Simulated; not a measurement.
# W2Fe2O8, r2SCAN: a self-consistent calculation at fixed positions

Program: an electronic-structure code (development build), plane waves with its own PAW datasets. The cell is a slab in vacuum. It was generated, and needn't be a real material.

## Input

Lengths are in Å, energies in eV and positions fractional. Keys for the starting density, mixing and convergence are left out.

```yaml
crystal:
  lattice:
    - [5.564972, 0.0, 0.0]
    - [-0.00681, 4.892788, 0.0]
    - [0.0, 0.0, 14.892807]
  atoms:
    - { symbol: W, position: [0.17226, 0.25494, 0.114664] }
    - { symbol: W, position: [0.828362, 0.765538, 0.115887] }
    - { symbol: Fe, position: [0.316698, 0.76417, 0.273] }
    - { symbol: Fe, position: [0.683813, 0.232245, 0.275679] }
    - { symbol: O, position: [0.119976, 0.589338, 0.182197] }
    - { symbol: O, position: [0.097384, 0.915084, 0.055381] }
    - { symbol: O, position: [0.902928, 0.428049, 0.053361] }
    - { symbol: O, position: [0.90889, 0.077707, 0.188871] }
    - { symbol: O, position: [0.372243, 0.086731, 0.198816] }
    - { symbol: O, position: [0.393101, 0.391348, 0.04] }
    - { symbol: O, position: [0.597555, 0.910759, 0.035284] }
    - { symbol: O, position: [0.606235, 0.593494, 0.202633] }
kpoints:
  mp_grid: { grid: [3, 4, 1], shift: [0.0, 0.5, 0.0] }
magnetization:
  spin_polarized: false
scf:
  occupations: { method: methfessel_paxton, width: 0.0237 }
  lower_state_search: "off"
hamiltonian:
  pseudopotentials: { kind: paw }
  xc: r2scan
basis:
  ecutwfc: 500
```

## Result

- Free energy: -34305.2894 eV per cell, -2858.7741 eV per atom (its zero depends on the PAW datasets)
- Energy extrapolated to zero smearing: -34305.2894 eV per cell
- Valence electrons: 108
- k-points at the start of the run: 6
- Spin: not polarised

Electrons near each atom are the smooth valence density's integral over a sphere (radii in Å: W 1.40, Fe 1.40, O 0.95). The spheres may overlap, only waves up to 11 Å⁻¹ are summed, and the values aren't ionic charges.

| Atom | Electrons |
|---|---|
| W 1 | 13.63 |
| W 2 | 13.25 |
| Fe 3 | 15.49 |
| Fe 4 | 15.23 |
| O 5 | 5.83 |
| O 6 | 5.80 |
| O 7 | 5.75 |
| O 8 | 5.86 |
| O 9 | 5.75 |
| O 10 | 5.62 |
| O 11 | 5.51 |
| O 12 | 5.65 |

Long-wave Fourier components of the smooth valence density, as the integral over the cell of the density times exp(-iG·r), in electrons:

| h k l | d, Å | Re | Im |
|---|---|---|---|
| 0 0 1 | 14.893 | 46.8 | -77.7 |
| 0 0 2 | 7.446 | -23.4 | -42.9 |
| 1 0 0 | 5.565 | -0.55 | -1.62 |
| 1 0 1 | 5.213 | 8.68 | 2.23 |
| 1 0 -1 | 5.213 | 11.4 | -4.59 |
| 0 0 3 | 4.964 | -4.84 | 1.69 |
| 0 1 0 | 4.893 | 3.92 | 0.43 |
| 0 1 1 | 4.648 | 0.83 | -3.21 |
| 0 1 -1 | 4.648 | -0.27 | 3.60 |
| 1 0 2 | 4.458 | 9.31 | -15.0 |
| 1 0 -2 | 4.458 | 13.2 | 16.1 |
| 0 1 2 | 4.089 | -1.96 | -0.56 |
| 0 1 -2 | 4.089 | -3.18 | -0.92 |
| 0 0 4 | 3.723 | 14.5 | -16.7 |

This state isn't known to be the ground state. Spin polarisation was switched off, and a magnetic state may lie much lower.
